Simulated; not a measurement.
# Cl8Ni2S4, LDA: a self-consistent calculation at fixed positions

Program: an electronic-structure code (development build), plane waves with its own PAW datasets. The cell is a known structure type with other elements put in, then strained and with its atoms displaced. It was generated, and needn't be a real material.

## Input

Lengths are in Å, energies in eV and positions fractional. Keys for the starting density, mixing and convergence are left out.

```yaml
crystal:
  lattice:
    - [-0.005148, 6.499542, -0.00472]
    - [7.013106, -3.255327, 0.007729]
    - [-0.004968, 0.004714, -6.498338]
  atoms:
    - { symbol: Cl, position: [0.196013, 0.316219, 0.984607] }
    - { symbol: Cl, position: [0.340483, 0.697764, 0.510419] }
    - { symbol: Cl, position: [0.810227, 0.70889, 0.023206] }
    - { symbol: Cl, position: [0.642961, 0.29882, 0.505642] }
    - { symbol: Cl, position: [0.229735, 0.998594, 0.728537] }
    - { symbol: Cl, position: [0.255201, 0.018013, 0.280413] }
    - { symbol: Cl, position: [0.758759, 0.967138, 0.255962] }
    - { symbol: Cl, position: [0.755389, 0.024918, 0.748973] }
    - { symbol: Ni, position: [0.988265, 0.989448, 0.993269] }
    - { symbol: Ni, position: [0.500021, 0.984566, 0.480488] }
    - { symbol: S, position: [0.367467, 0.704724, 0.028459] }
    - { symbol: S, position: [0.175713, 0.287649, 0.494065] }
    - { symbol: S, position: [0.628972, 0.257275, 0.983144] }
    - { symbol: S, position: [0.882754, 0.721711, 0.510984] }
kpoints:
  mp_grid: { grid: [3, 3, 3], shift: [0.5, 0.0, 0.5] }
magnetization:
  spin_polarized: false
scf:
  occupations: { method: gaussian, width: 0.0606 }
  lower_state_search: "off"
hamiltonian:
  pseudopotentials: { kind: paw }
  xc: lda
basis:
  ecutwfc: 420
```

## Result

- Free energy: -23370.1827 eV per cell, -1669.2988 eV per atom (its zero depends on the PAW datasets)
- Energy extrapolated to zero smearing: -23370.1622 eV per cell
- Valence electrons: 116
- k-points at the start of the run: 14
- Spin: not polarised

Electrons near each atom are the smooth valence density's integral over a sphere (radii in Å: Cl 1.28, Ni 1.38, S 1.32). The spheres may overlap, only waves up to 11 Å⁻¹ are summed, and the values aren't ionic charges.

| Atom | Electrons |
|---|---|
| Cl 1 | 6.04 |
| Cl 2 | 6.20 |
| Cl 3 | 6.25 |
| Cl 4 | 6.08 |
| Cl 5 | 6.11 |
| Cl 6 | 6.16 |
| Cl 7 | 6.19 |
| Cl 8 | 6.12 |
| Ni 9 | 18.16 |
| Ni 10 | 18.28 |
| S 11 | 4.72 |
| S 12 | 4.72 |
| S 13 | 4.72 |
| S 14 | 4.73 |

Long-wave Fourier components of the smooth valence density, as its integral over the cell times exp(-iG·r), in electrons:

| h k l | d, Å | Re | Im |
|---|---|---|---|
| 0 1 0 | 7.011 | 46.1 | 2.56 |
| 0 0 1 | 6.498 | -2.24 | -1.15 |
| 1 -1 0 | 5.900 | 4.37 | 1.47 |
| 1 0 0 | 5.893 | -2.47 | -0.27 |
| 0 1 -1 | 4.769 | -4.70 | 0.77 |
| 0 1 1 | 4.762 | 1.60 | -1.48 |
| 1 -1 1 | 4.373 | 34.6 | 2.46 |
| 1 0 1 | 4.367 | 30.0 | 6.63 |
| 1 -1 -1 | 4.364 | 33.7 | 1.49 |
| 1 0 -1 | 4.364 | 29.9 | 0.43 |
| 1 -2 0 | 3.797 | 3.19 | 0.05 |
| 1 1 0 | 3.792 | -0.70 | 4.06 |
| 0 2 0 | 3.505 | 19.6 | 4.10 |
| 1 -2 1 | 3.282 | 23.4 | -5.99 |

This state isn't known to be the ground state.
